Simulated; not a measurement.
# Cl3CsPbF4Ni2Y2, r2SCAN: a self-consistent calculation at fixed positions

Program: an electronic-structure code (development build), plane waves with its own PAW datasets. The cell is a stack of two films. It was generated, and needn't be a real material.

## Input

Lengths are in Å, energies in eV and positions fractional. Keys for the starting density, mixing and convergence are left out.

```yaml
crystal:
  lattice:
    - [5.461636, 0.013115, -0.017683]
    - [0.014474, 5.864289, 0.023694]
    - [-0.031726, 0.038521, 9.524267]
  atoms:
    - { symbol: Cl, position: [0.374819, 0.758488, 0.433806] }
    - { symbol: Cl, position: [0.871764, 0.243961, 0.438389] }
    - { symbol: Cl, position: [0.874327, 0.766915, 0.141541] }
    - { symbol: Cs, position: [0.382862, 0.306228, 0.14748] }
    - { symbol: Pb, position: [0.886445, 0.743517, 0.415717] }
    - { symbol: F, position: [0.483458, 0.329259, 0.914949] }
    - { symbol: F, position: [0.690486, 0.847194, 0.655797] }
    - { symbol: F, position: [0.694043, 0.454562, 0.63952] }
    - { symbol: F, position: [0.473686, 0.923359, 0.90664] }
    - { symbol: Ni, position: [0.419556, 0.165688, 0.671438] }
    - { symbol: Ni, position: [0.674232, 0.646943, 0.841575] }
    - { symbol: "Y", position: [0.979861, 0.171588, 0.796899] }
    - { symbol: "Y", position: [0.198887, 0.615225, 0.786268] }
kpoints:
  mp_grid: { grid: [4, 3, 2], shift: [0.0, 0.0, 0.5] }
magnetization:
  spin_polarized: false
scf:
  occupations: { method: fermi_dirac, width: 0.0104 }
  lower_state_search: "off"
hamiltonian:
  pseudopotentials: { kind: paw }
  xc: r2scan
basis:
  ecutwfc: 500
```

## Result

- Free energy: -43510.7910 eV per cell, -3346.9839 eV per atom (its zero depends on the PAW datasets)
- Energy extrapolated to zero smearing: -43510.7903 eV per cell
- Valence electrons: 130
- k-points at the start of the run: 12
- Spin: not polarised

Electrons near each atom are the smooth valence density's integral over a sphere (radii in Å: Cl 1.28, Cs 1.40, Pb 1.40, F 0.96, Ni 1.38, Y 1.40). The spheres may overlap, only waves up to 11 Å⁻¹ are summed, and the values aren't ionic charges.

| Atom | Electrons |
|---|---|
| Cl 1 | 6.24 |
| Cl 2 | 6.20 |
| Cl 3 | 6.20 |
| Cs 4 | 6.74 |
| Pb 5 | 11.86 |
| F 6 | 6.73 |
| F 7 | 6.69 |
| F 8 | 6.67 |
| F 9 | 6.68 |
| Ni 10 | 17.11 |
| Ni 11 | 17.40 |
| Y 12 | 8.79 |
| Y 13 | 8.82 |

Long-wave Fourier components of the smooth valence density, as its integral over the cell times exp(-iG·r), in electrons:

| h k l | d, Å | Re | Im |
|---|---|---|---|
| 0 0 1 | 9.524 | -4.75 | 44.3 |
| 0 1 0 | 5.864 | -5.39 | 9.04 |
| 1 0 0 | 5.462 | -20.9 | 17.5 |
| 0 1 1 | 5.012 | 0.45 | -2.40 |
| 0 1 -1 | 4.976 | -13.1 | 1.92 |
| 0 0 2 | 4.762 | -16.8 | 14.5 |
| 1 0 -1 | 4.751 | -5.47 | 18.2 |
| 1 0 1 | 4.724 | -13.7 | -26.9 |
| 1 1 0 | 4.006 | -22.7 | 1.22 |
| 1 -1 0 | 3.987 | 19.6 | -18.2 |
| 0 1 2 | 3.711 | -20.5 | -4.57 |
| 1 1 1 | 3.694 | 11.9 | -12.5 |
| 1 1 -1 | 3.692 | -12.7 | 8.38 |
| 1 -1 -1 | 3.691 | 5.38 | -1.03 |

This state isn't known to be the ground state.
